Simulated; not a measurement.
# TlCa, PBEsol: a self-consistent calculation at fixed positions

Program: an electronic-structure code (development build), plane waves with its own PAW datasets. The cell is a known structure type with other elements put in, at an estimated volume. It was generated, and needn't be a real material.

## Input

Lengths are in Å, energies in eV and positions fractional. Keys for the starting density, mixing and convergence are left out.

```yaml
crystal:
  lattice:
    - [3.927715, 0.0, 0.0]
    - [0.0, 3.927715, 0.0]
    - [0.0, 0.0, 3.927715]
  atoms:
    - { symbol: Tl, position: [0.0, 0.0, 0.0] }
    - { symbol: Ca, position: [0.5, 0.5, 0.5] }
kpoints:
  mp_grid: { grid: [5, 5, 5], shift: [0.0, 0.0, 0.0] }
magnetization:
  spin_polarized: false
scf:
  occupations: { method: fermi_dirac }
  lower_state_search: "off"
hamiltonian:
  pseudopotentials: { kind: paw }
  xc: pbesol
basis:
  ecutwfc: 420
```

## Result

- Free energy: -13090.3438 eV per cell, -6545.1719 eV per atom (its zero depends on the PAW datasets)
- Energy extrapolated to zero smearing: -13090.3182 eV per cell
- Valence electrons: 23
- k-points at the start of the run: 10
- Spin: not polarised

Electrons near each atom are the smooth valence density's integral over a sphere (radii in Å: Tl 1.40, Ca 1.40). The spheres may overlap, only waves up to 11 Å⁻¹ are summed, and the values aren't ionic charges.

| Atom | Electrons |
|---|---|
| Tl 1 | 11.32 |
| Ca 2 | 8.38 |

Long-wave Fourier components of the smooth valence density, as its integral over the cell times exp(-iG·r), in electrons:

| h k l | d, Å | Re | Im |
|---|---|---|---|
| 0 0 1 | 3.928 | 2.07 | 0.00 |
| 0 1 0 | 3.928 | 2.07 | 0.00 |
| 1 0 0 | 3.928 | 2.07 | 0.00 |
| 0 1 1 | 2.777 | 11.5 | 0.00 |
| 0 1 -1 | 2.777 | 11.5 | 0.00 |
| 1 0 1 | 2.777 | 11.5 | 0.00 |
| 1 0 -1 | 2.777 | 11.5 | 0.00 |
| 1 1 0 | 2.777 | 11.5 | 0.00 |
| 1 -1 0 | 2.777 | 11.5 | 0.00 |
| 1 1 1 | 2.268 | 0.39 | 0.00 |
| 1 1 -1 | 2.268 | 0.39 | 0.00 |
| 1 -1 1 | 2.268 | 0.39 | 0.00 |
| 1 -1 -1 | 2.268 | 0.39 | 0.00 |
| 0 0 2 | 1.964 | 7.15 | 0.00 |

This state isn't known to be the ground state.
